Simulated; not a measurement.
# Al2V4O8, PBE +U: a self-consistent calculation at fixed positions

Program: an electronic-structure code (development build), plane waves with its own PAW datasets. The cell is strained, with displaced atoms. It was generated, and needn't be a real material.

## Input

Lengths are in Å, energies in eV and positions fractional. Keys for the starting density, mixing and convergence are left out.

```yaml
crystal:
  lattice:
    - [-0.085111, 3.902059, 4.125125]
    - [4.09174, -0.1111, 4.151114]
    - [4.202105, 4.038414, -0.221466]
  atoms:
    - { symbol: Al, position: [0.003967, 0.009783, 0.95674] }
    - { symbol: Al, position: [0.238638, 0.249383, 0.238745] }
    - { symbol: V, position: [0.611869, 0.620406, 0.610003], spin: 2.0 }
    - { symbol: V, position: [0.110936, 0.647021, 0.618798], spin: 2.0 }
    - { symbol: V, position: [0.6237, 0.602938, 0.117398], spin: -2.0 }
    - { symbol: V, position: [0.62446, 0.134869, 0.602072], spin: -2.0 }
    - { symbol: O, position: [0.363372, 0.386728, 0.354932] }
    - { symbol: O, position: [0.339964, 0.906622, 0.897341] }
    - { symbol: O, position: [0.38849, 0.378314, 0.859996] }
    - { symbol: O, position: [0.856366, 0.382539, 0.86018] }
    - { symbol: O, position: [0.840145, 0.432872, 0.352683] }
    - { symbol: O, position: [0.874551, 0.854238, 0.913327] }
    - { symbol: O, position: [0.379335, 0.854687, 0.395142] }
    - { symbol: O, position: [0.873277, 0.860288, 0.377736] }
kpoints:
  mp_grid: { grid: [4, 4, 4], shift: [0.0, 0.0, 0.0] }
magnetization:
  spin_polarized: true
scf:
  occupations: { method: fermi_dirac }
hamiltonian:
  pseudopotentials: { kind: paw }
  xc: pbe
  hubbard:
    projectors: all-electron-ortho-atomic
    sites: [{ species: V, l: d, u_eff: 1.33 }]
basis:
  ecutwfc: 420
```

## Result

- Free energy: -17271.1802 eV per cell, -1233.6557 eV per atom (its zero depends on the PAW datasets)
- Energy extrapolated to zero smearing: -17271.1523 eV per cell
- Valence electrons: 106
- k-points at the start of the run: 36
- Spin: collinear
- Total spin moment of the cell: about -0.1 μB

Electrons near each atom are the smooth valence density's integral over a sphere (radii in Å: Al 1.40, V 1.40, O 0.95). The spheres may overlap, only waves up to 11 Å⁻¹ are summed, and the values aren't ionic charges. The spin moments are the program's own, from other spheres that don't overlap.

| Atom | Electrons | Spin moment, μB |
|---|---|---|
| Al 1 | 5.10 | 0.00 |
| Al 2 | 3.31 | 0.00 |
| V 3 | 13.30 | 1.41 |
| V 4 | 12.68 | 1.71 |
| V 5 | 12.87 | -1.48 |
| V 6 | 12.40 | -1.88 |
| O 7 | 5.82 | 0.00 |
| O 8 | 5.84 | 0.00 |
| O 9 | 5.79 | 0.00 |
| O 10 | 5.83 | -0.01 |
| O 11 | 5.87 | 0.02 |
| O 12 | 5.88 | 0.01 |
| O 13 | 5.85 | 0.02 |
| O 14 | 5.75 | 0.00 |

Long-wave Fourier components of the smooth valence density, as the integral over the cell of the density times exp(-iG·r), in electrons:

| h k l | d, Å | Re | Im |
|---|---|---|---|
| 0 0 1 | 4.971 | -14.1 | 11.0 |
| 0 1 0 | 4.805 | -16.4 | 15.3 |
| 1 0 0 | 4.756 | -14.1 | 14.1 |
| 1 1 1 | 4.634 | -11.6 | -12.1 |
| 1 1 0 | 4.240 | 3.32 | 0.19 |
| 0 1 1 | 4.186 | 1.86 | -0.33 |
| 1 0 1 | 4.021 | 3.59 | 0.15 |
| 1 0 -1 | 3.050 | 1.13 | -1.45 |
| 0 1 -1 | 3.008 | 0.16 | -3.44 |
| 1 2 1 | 2.913 | -0.16 | -4.22 |
| 1 1 2 | 2.906 | 1.24 | -2.37 |
| 1 -1 0 | 2.894 | 1.90 | -7.88 |
| 2 1 1 | 2.834 | 0.71 | -1.33 |
| 1 1 -1 | 2.620 | 9.34 | -12.4 |

This state isn't known to be the ground state.
